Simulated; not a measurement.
# K4Ag2As2, a composed functional: a self-consistent calculation at fixed positions

Program: an electronic-structure code (development build), plane waves with its own PAW datasets. The cell is strained, with displaced atoms. It was generated, and needn't be a real material.

## Input

Lengths are in Å, energies in eV and positions fractional. Keys for the starting density, mixing and convergence are left out.

```yaml
crystal:
  lattice:
    - [5.386506, 3.925881, 0.091653]
    - [5.369225, -3.904018, 0.060906]
    - [-0.091657, -0.02337, -6.001531]
  atoms:
    - { symbol: K, position: [0.690678, 0.982926, 0.742852] }
    - { symbol: K, position: [0.306668, 0.021742, 0.242413] }
    - { symbol: K, position: [0.952925, 0.674054, 0.240688] }
    - { symbol: K, position: [0.031171, 0.31942, 0.746247] }
    - { symbol: Ag, position: [0.525107, 0.491429, 0.973229] }
    - { symbol: Ag, position: [0.521457, 0.50334, 0.514937] }
    - { symbol: As, position: [0.251693, 0.743333, 0.749112] }
    - { symbol: As, position: [0.761904, 0.223273, 0.249308] }
kpoints:
  mp_grid: { grid: [2, 2, 2], shift: [0, 0, 0] }
magnetization:
  spin_polarized: false
scf:
  occupations: { method: fermi_dirac }
hamiltonian:
  pseudopotentials: { kind: paw }
  xc: { preset: r2scan0, exx: 0.259 }
basis:
  ecutwfc: 500
```

## Result

The hybrid ran on the mesh above. Its free energy and density were then corrected to a 3×3×3 mesh, by adding the change that an r2SCAN run showed between the two meshes.

- Free energy: -31107.4079 eV per cell, -3888.4260 eV per atom (its zero depends on the PAW datasets)
- Valence electrons: 104
- k-points at the start of the run: 8
- Spin: not polarised

Electrons near each atom are the smooth valence density's integral over a sphere (radii in Å: K 1.40, Ag 1.40, As 1.40). The spheres may overlap, only waves up to 11 Å⁻¹ are summed, and the values aren't ionic charges.

| Atom | Electrons |
|---|---|
| K 1 | 7.82 |
| K 2 | 7.82 |
| K 3 | 7.82 |
| K 4 | 7.82 |
| Ag 5 | 18.17 |
| Ag 6 | 18.16 |
| As 7 | 14.12 |
| As 8 | 14.04 |

Long-wave Fourier components of the smooth valence density, as the integral over the cell of the density times exp(-iG·r), in electrons:

| h k l | d, Å | Re | Im |
|---|---|---|---|
| 1 0 0 | 6.342 | -23.9 | 5.68 |
| 0 1 0 | 6.317 | -24.3 | -0.76 |
| 0 0 1 | 6.000 | 0.09 | 4.43 |
| 1 1 0 | 5.376 | 43.7 | -3.28 |
| 1 0 -1 | 4.410 | -14.9 | 5.06 |
| 0 1 -1 | 4.374 | 14.6 | 5.54 |
| 0 1 1 | 4.326 | -14.3 | -7.25 |
| 1 0 1 | 4.308 | 15.5 | -4.95 |
| 1 1 -1 | 4.064 | 0.07 | -4.02 |
| 1 1 1 | 3.946 | -0.54 | 5.26 |
| 1 -1 0 | 3.915 | 0.24 | -1.48 |
| 1 -1 -1 | 3.290 | 18.1 | -4.78 |
| 1 -1 1 | 3.267 | -18.7 | 0.41 |
| 2 1 0 | 3.264 | -41.5 | 6.20 |

This state isn't known to be the ground state.
